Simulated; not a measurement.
# Bi4Nd2Se6, PBE: a self-consistent calculation at fixed positions

Program: an electronic-structure code (development build), plane waves with its own PAW datasets. The cell is a known structure type with other elements put in, then strained and with its atoms displaced. It was generated, and needn't be a real material.

## Input

Lengths are in Å, energies in eV and positions fractional. Keys for the starting density, mixing and convergence are left out.

```yaml
crystal:
  lattice:
    - [8.40699, -0.219886, -0.16998]
    - [-0.104658, 3.978007, -0.10894]
    - [-1.636692, -0.258586, 10.833356]
  atoms:
    - { symbol: Bi, position: [0.067968, 0.254319, 0.661623] }
    - { symbol: Bi, position: [0.936247, 0.751967, 0.337034] }
    - { symbol: Bi, position: [0.749153, 0.228614, 0.006243] }
    - { symbol: Bi, position: [0.251016, 0.752773, 0.997233] }
    - { symbol: Nd, position: [0.413793, 0.253141, 0.33387] }
    - { symbol: Nd, position: [0.589631, 0.749571, 0.669927] }
    - { symbol: Se, position: [0.131331, 0.247663, 0.187796] }
    - { symbol: Se, position: [0.866229, 0.758077, 0.811359] }
    - { symbol: Se, position: [0.454852, 0.249165, 0.785507] }
    - { symbol: Se, position: [0.548603, 0.748694, 0.206099] }
    - { symbol: Se, position: [0.688275, 0.249901, 0.515725] }
    - { symbol: Se, position: [0.305269, 0.767454, 0.487462] }
kpoints:
  mp_grid: { grid: [2, 5, 2], shift: [0.5, 0.5, 0.5] }
magnetization:
  spin_polarized: false
scf:
  occupations: { method: fermi_dirac }
  lower_state_search: "off"
hamiltonian:
  pseudopotentials: { kind: paw }
  xc: pbe
basis:
  ecutwfc: 420
```

## Result

- Free energy: -97065.8177 eV per cell, -8088.8181 eV per atom (its zero depends on the PAW datasets)
- Energy extrapolated to zero smearing: -97065.1602 eV per cell
- Valence electrons: 184
- k-points at the start of the run: 10
- Spin: not polarised

Electrons near each atom are the smooth valence density's integral over a sphere (radii in Å: Bi 1.40, Nd 1.40, Se 1.40). The spheres may overlap, only waves up to 11 Å⁻¹ are summed, and the values aren't ionic charges.

| Atom | Electrons |
|---|---|
| Bi 1 | 12.57 |
| Bi 2 | 12.58 |
| Bi 3 | 12.57 |
| Bi 4 | 12.59 |
| Nd 5 | 11.68 |
| Nd 6 | 11.75 |
| Se 7 | 14.94 |
| Se 8 | 14.97 |
| Se 9 | 15.04 |
| Se 10 | 15.00 |
| Se 11 | 15.09 |
| Se 12 | 15.05 |

Long-wave Fourier components of the smooth valence density, as its integral over the cell times exp(-iG·r), in electrons:

| h k l | d, Å | Re | Im |
|---|---|---|---|
| 0 0 1 | 10.785 | -10.9 | 0.33 |
| 1 0 0 | 8.276 | -16.0 | 0.15 |
| 1 0 -1 | 7.188 | 24.1 | 1.50 |
| 1 0 1 | 6.081 | -6.83 | 0.00 |
| 0 0 2 | 5.393 | -14.9 | -2.31 |
| 1 0 -2 | 4.920 | 3.10 | -1.81 |
| 1 0 2 | 4.201 | -4.12 | 0.22 |
| 2 0 0 | 4.138 | 1.41 | -1.81 |
| 2 0 -1 | 4.106 | 0.69 | 0.85 |
| 0 1 0 | 3.969 | 3.36 | 0.01 |
| 0 1 -1 | 3.795 | -4.09 | 0.74 |
| 1 -1 0 | 3.667 | -0.11 | -0.27 |
| 2 0 1 | 3.659 | -16.6 | -0.04 |
| 0 1 1 | 3.659 | 5.09 | 1.16 |

This state isn't known to be the ground state.
